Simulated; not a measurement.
# O6Fe2Ge2, PBE +U: a self-consistent calculation at fixed positions

Program: an electronic-structure code (development build), plane waves with its own PAW datasets. The cell is a known structure type with other elements put in, at an estimated volume. It was generated, and needn't be a real material.

## Input

Lengths are in Å, energies in eV and positions fractional. Keys for the starting density, mixing and convergence are left out.

```yaml
crystal:
  lattice:
    - [2.349003, 4.068592, 0.0]
    - [-2.349003, 4.068592, 0.0]
    - [0.0, -2.712392, 4.586084]
  atoms:
    - { symbol: O, position: [0.5621, 0.9638, 0.7149], spin: 0.0 }
    - { symbol: O, position: [0.189, 0.5621, 0.7149], spin: 0.0 }
    - { symbol: O, position: [0.9638, 0.189, 0.7149], spin: 0.0 }
    - { symbol: O, position: [0.4379, 0.0362, 0.2851], spin: 0.0 }
    - { symbol: O, position: [0.811, 0.4379, 0.2851], spin: 0.0 }
    - { symbol: O, position: [0.0362, 0.811, 0.2851], spin: 0.0 }
    - { symbol: Fe, position: [0.36694, 0.36694, 0.10082], spin: 4.0 }
    - { symbol: Fe, position: [0.63306, 0.63306, 0.89918], spin: 4.0 }
    - { symbol: Ge, position: [0.15927, 0.15927, 0.47781], spin: 0.0 }
    - { symbol: Ge, position: [0.84073, 0.84073, 0.52219], spin: 0.0 }
kpoints:
  mp_grid: { grid: [5, 5, 4], shift: [0.0, 0.0, 0.5] }
magnetization:
  spin_polarized: true
scf:
  occupations: { method: fermi_dirac }
hamiltonian:
  pseudopotentials: { kind: paw }
  xc: pbe
  hubbard:
    projectors: all-electron-ortho-atomic
    sites: [{ species: Fe, l: d, u_eff: 6.01 }]
    double_counting: amf
basis:
  ecutwfc: 420
```

## Result

- Free energy: -20958.5318 eV per cell, -2095.8532 eV per atom (its zero depends on the PAW datasets)
- Energy extrapolated to zero smearing: -20958.5318 eV per cell
- Valence electrons: 96
- k-points at the start of the run: 50 (the crystal's symmetry wasn't imposed)
- Spin: collinear
- Total spin moment of the cell: about 0.0 μB

Electrons near each atom are the smooth valence density's integral over a sphere (radii in Å: O 0.95, Fe 1.40, Ge 1.40). The spheres may overlap, only waves up to 11 Å⁻¹ are summed, and the values aren't ionic charges. The spin moments are the program's own, from other spheres that don't overlap.

| Atom | Electrons | Spin moment, μB |
|---|---|---|
| O 1 | 5.99 | 0.00 |
| O 2 | 5.99 | 0.02 |
| O 3 | 5.99 | -0.01 |
| O 4 | 5.99 | 0.01 |
| O 5 | 5.99 | -0.01 |
| O 6 | 5.99 | 0.00 |
| Fe 7 | 15.63 | 0.00 |
| Fe 8 | 15.63 | 0.00 |
| Ge 9 | 16.60 | 0.00 |
| Ge 10 | 16.60 | 0.00 |

Long-wave Fourier components of the smooth valence density, as the integral over the cell of the density times exp(-iG·r), in electrons:

| h k l | d, Å | Re | Im |
|---|---|---|---|
| 0 0 1 | 4.586 | -8.01 | 0.00 |
| 0 1 0 | 3.902 | -1.12 | 0.01 |
| 1 0 0 | 3.902 | -1.11 | 0.01 |
| 1 1 -1 | 3.902 | -1.12 | 0.02 |
| 1 1 0 | 3.502 | -15.0 | 0.01 |
| 0 1 -1 | 3.502 | -15.0 | 0.02 |
| 1 0 -1 | 3.502 | -15.0 | -0.01 |
| 0 1 1 | 2.627 | -30.2 | 0.00 |
| 1 0 1 | 2.627 | -30.2 | 0.02 |
| 1 1 -2 | 2.627 | -30.2 | 0.01 |
| 1 -1 0 | 2.349 | 25.7 | 0.00 |
| 1 2 -1 | 2.349 | 25.7 | 0.00 |
| 2 1 -1 | 2.349 | 25.7 | 0.00 |
| 0 0 2 | 2.293 | 1.56 | 0.00 |

A later search on this cell and these settings reached a state 1.5 meV per atom lower, so the state above isn't the ground state.
